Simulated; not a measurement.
# Nb4O5FK, r2SCAN: a self-consistent calculation at fixed positions

Program: an electronic-structure code (development build), plane waves with its own PAW datasets. The cell is a slab in vacuum. It was generated, and needn't be a real material.

## Input

Lengths are in Å, energies in eV and positions fractional. Keys for the starting density, mixing and convergence are left out.

```yaml
crystal:
  lattice:
    - [4.264346, 0.0, 0.0]
    - [-0.021429, -4.345555, 0.0]
    - [0.0, 0.0, 21.331828]
  atoms:
    - { symbol: Nb, position: [0.007508, 0.494915, 0.046843] }
    - { symbol: Nb, position: [0.501796, 0.023319, 0.048944] }
    - { symbol: O, position: [0.987905, 0.997973, 0.047115] }
    - { symbol: Nb, position: [0.47848, 0.516058, 0.146702] }
    - { symbol: Nb, position: [0.470294, 0.522462, 0.357691] }
    - { symbol: F, position: [0.478389, 0.496677, 0.25116] }
    - { symbol: O, position: [0.478581, 0.998286, 0.156346] }
    - { symbol: O, position: [0.986394, 0.497111, 0.1506] }
    - { symbol: O, position: [0.45501, 0.995273, 0.355904] }
    - { symbol: O, position: [0.979319, 0.499038, 0.351388] }
    - { symbol: K, position: [0.965525, 0.998892, 0.252285] }
kpoints:
  mp_grid: { grid: [4, 4, 1], shift: [0.5, 0.0, 0.0] }
magnetization:
  spin_polarized: false
scf:
  occupations: { method: fermi_dirac }
  lower_state_search: "off"
hamiltonian:
  pseudopotentials: { kind: paw }
  xc: r2scan
basis:
  ecutwfc: 500
```

## Result

- Free energy: -23454.1872 eV per cell, -2132.1988 eV per atom (its zero depends on the PAW datasets)
- Energy extrapolated to zero smearing: -23454.0717 eV per cell
- Valence electrons: 98
- k-points at the start of the run: 8
- Spin: not polarised

Electrons near each atom are the smooth valence density's integral over a sphere (radii in Å: Nb 1.40, O 0.95, F 0.96, K 1.40). The spheres may overlap, only waves up to 11 Å⁻¹ are summed, and the values aren't ionic charges.

| Atom | Electrons |
|---|---|
| Nb 1 | 11.24 |
| Nb 2 | 11.27 |
| O 3 | 5.76 |
| Nb 4 | 11.24 |
| Nb 5 | 11.00 |
| F 6 | 6.72 |
| O 7 | 5.65 |
| O 8 | 5.68 |
| O 9 | 5.58 |
| O 10 | 5.61 |
| K 11 | 7.81 |

Long-wave Fourier components of the smooth valence density, as the integral over the cell of the density times exp(-iG·r), in electrons:

| h k l | d, Å | Re | Im |
|---|---|---|---|
| 0 0 1 | 21.332 | 29.3 | -64.6 |
| 0 0 2 | 10.666 | -3.55 | -16.2 |
| 0 0 3 | 7.111 | 17.3 | -23.9 |
| 0 0 4 | 5.333 | -12.9 | -22.5 |
| 0 1 0 | 4.346 | -12.6 | 0.57 |
| 0 0 5 | 4.266 | 4.27 | 2.38 |
| 1 0 0 | 4.264 | -12.2 | -3.30 |
| 0 1 1 | 4.258 | 5.35 | 10.2 |
| 0 1 -1 | 4.258 | 2.95 | -13.8 |
| 1 0 1 | 4.182 | 2.17 | 12.6 |
| 1 0 -1 | 4.182 | 7.13 | -11.3 |
| 0 1 2 | 4.024 | 6.38 | -4.10 |
| 0 1 -2 | 4.024 | 9.09 | 0.70 |
| 1 0 2 | 3.960 | 9.05 | -1.82 |

This state isn't known to be the ground state.
